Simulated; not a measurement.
# Li2Co4O12Cl2, PBE +U: a self-consistent calculation at fixed positions

Program: an electronic-structure code (development build), plane waves with its own PAW datasets. The cell is a known structure type with other elements put in, at an estimated volume. It was generated, and needn't be a real material.

## Input

Lengths are in Å, energies in eV and positions fractional. Keys for the starting density, mixing and convergence are left out.

```yaml
crystal:
  lattice:
    - [5.02575804, 0.0, 0.0]
    - [-2.51287902, 4.3524378, 0.0]
    - [0.0, 0.0, 14.10493324]
  atoms:
    - { symbol: Li, position: [0.0, 0.0, 0.0], spin: 0.0 }
    - { symbol: Li, position: [0.0, 0.0, 0.5], spin: 0.0 }
    - { symbol: Co, position: [0.3333, 0.6667, 0.0], spin: 3.0 }
    - { symbol: Co, position: [0.3333, 0.6667, 0.5], spin: 3.0 }
    - { symbol: Co, position: [0.6667, 0.3333, 0.0], spin: -3.0 }
    - { symbol: Co, position: [0.6667, 0.3333, 0.5], spin: -3.0 }
    - { symbol: O, position: [0.0, 0.63615, 0.0667], spin: 0.0 }
    - { symbol: O, position: [0.0, 0.63615, 0.5667], spin: 0.0 }
    - { symbol: O, position: [0.36385, 0.36385, 0.0667], spin: 0.0 }
    - { symbol: O, position: [0.36385, 0.36385, 0.5667], spin: 0.0 }
    - { symbol: O, position: [0.63615, 0.0, 0.0667], spin: 0.0 }
    - { symbol: O, position: [0.63615, 0.0, 0.5667], spin: 0.0 }
    - { symbol: O, position: [0.36385, 0.0, 0.4333], spin: 0.0 }
    - { symbol: O, position: [0.36385, 0.0, 0.9333], spin: 0.0 }
    - { symbol: O, position: [0.63615, 0.63615, 0.4333], spin: 0.0 }
    - { symbol: O, position: [0.63615, 0.63615, 0.9333], spin: 0.0 }
    - { symbol: O, position: [0.0, 0.36385, 0.4333], spin: 0.0 }
    - { symbol: O, position: [0.0, 0.36385, 0.9333], spin: 0.0 }
    - { symbol: Cl, position: [0.0, 0.0, 0.25], spin: 0.0 }
    - { symbol: Cl, position: [0.0, 0.0, 0.75], spin: 0.0 }
kpoints:
  mp_grid: { grid: [4, 4, 2], shift: [0.0, 0.0, 0.0] }
magnetization:
  spin_polarized: true
scf:
  occupations: { method: fermi_dirac }
hamiltonian:
  pseudopotentials: { kind: paw }
  xc: pbe
  hubbard:
    projectors: all-electron-ortho-atomic
    sites: [{ species: Co, l: d, u_eff: 5.33 }]
basis:
  ecutwfc: 420
```

## Result

- Free energy: -29846.2237 eV per cell, -1492.3112 eV per atom (its zero depends on the PAW datasets)
- Energy extrapolated to zero smearing: -29845.9230 eV per cell
- Valence electrons: 160
- k-points at the start of the run: 20 (the crystal's symmetry wasn't imposed)
- Spin: collinear
- Total spin moment of the cell: about -8.0 μB

Electrons near each atom are the smooth valence density's integral over a sphere (radii in Å: Li 1.40, Co 1.39, O 0.95, Cl 1.28). The spheres may overlap, only waves up to 11 Å⁻¹ are summed, and the values aren't ionic charges. The spin moments are the program's own, from other spheres that don't overlap.

| Atom | Electrons | Spin moment, μB |
|---|---|---|
| Li 1 | 3.56 | -0.01 |
| Li 2 | 3.56 | -0.01 |
| Co 3 | 18.25 | 1.29 |
| Co 4 | 18.25 | 1.29 |
| Co 5 | 18.26 | -1.07 |
| Co 6 | 18.26 | -1.07 |
| O 7 | 5.52 | -0.47 |
| O 8 | 5.52 | -0.47 |
| O 9 | 5.52 | -0.47 |
| O 10 | 5.52 | -0.47 |
| O 11 | 5.52 | -0.47 |
| O 12 | 5.52 | -0.47 |
| O 13 | 5.52 | -0.47 |
| O 14 | 5.52 | -0.47 |
| O 15 | 5.52 | -0.47 |
| O 16 | 5.52 | -0.47 |
| O 17 | 5.52 | -0.47 |
| O 18 | 5.52 | -0.47 |
| Cl 19 | 5.79 | -0.94 |
| Cl 20 | 5.79 | -0.94 |

Long-wave Fourier components of the smooth valence density, as its integral over the cell times exp(-iG·r), in electrons:

| h k l | d, Å | Re | Im |
|---|---|---|---|
| 0 0 2 | 7.053 | 101 | 0.00 |
| 0 1 0 | 4.352 | -20.6 | 0.00 |
| 1 0 0 | 4.352 | -20.6 | 0.00 |
| 1 -1 0 | 4.352 | -20.6 | -0.01 |
| 0 1 2 | 3.704 | -35.5 | 0.00 |
| 0 1 -2 | 3.704 | -35.5 | 0.00 |
| 1 0 2 | 3.704 | -35.5 | 0.00 |
| 1 0 -2 | 3.704 | -35.5 | 0.00 |
| 1 -1 2 | 3.704 | -35.5 | 0.00 |
| 1 -1 -2 | 3.704 | -35.5 | 0.00 |
| 0 0 4 | 3.526 | 59.4 | 0.00 |
| 0 1 4 | 2.740 | -13.6 | 0.02 |
| 0 1 -4 | 2.740 | -13.6 | 0.02 |
| 1 0 4 | 2.740 | -13.6 | -0.02 |

This state isn't known to be the ground state.
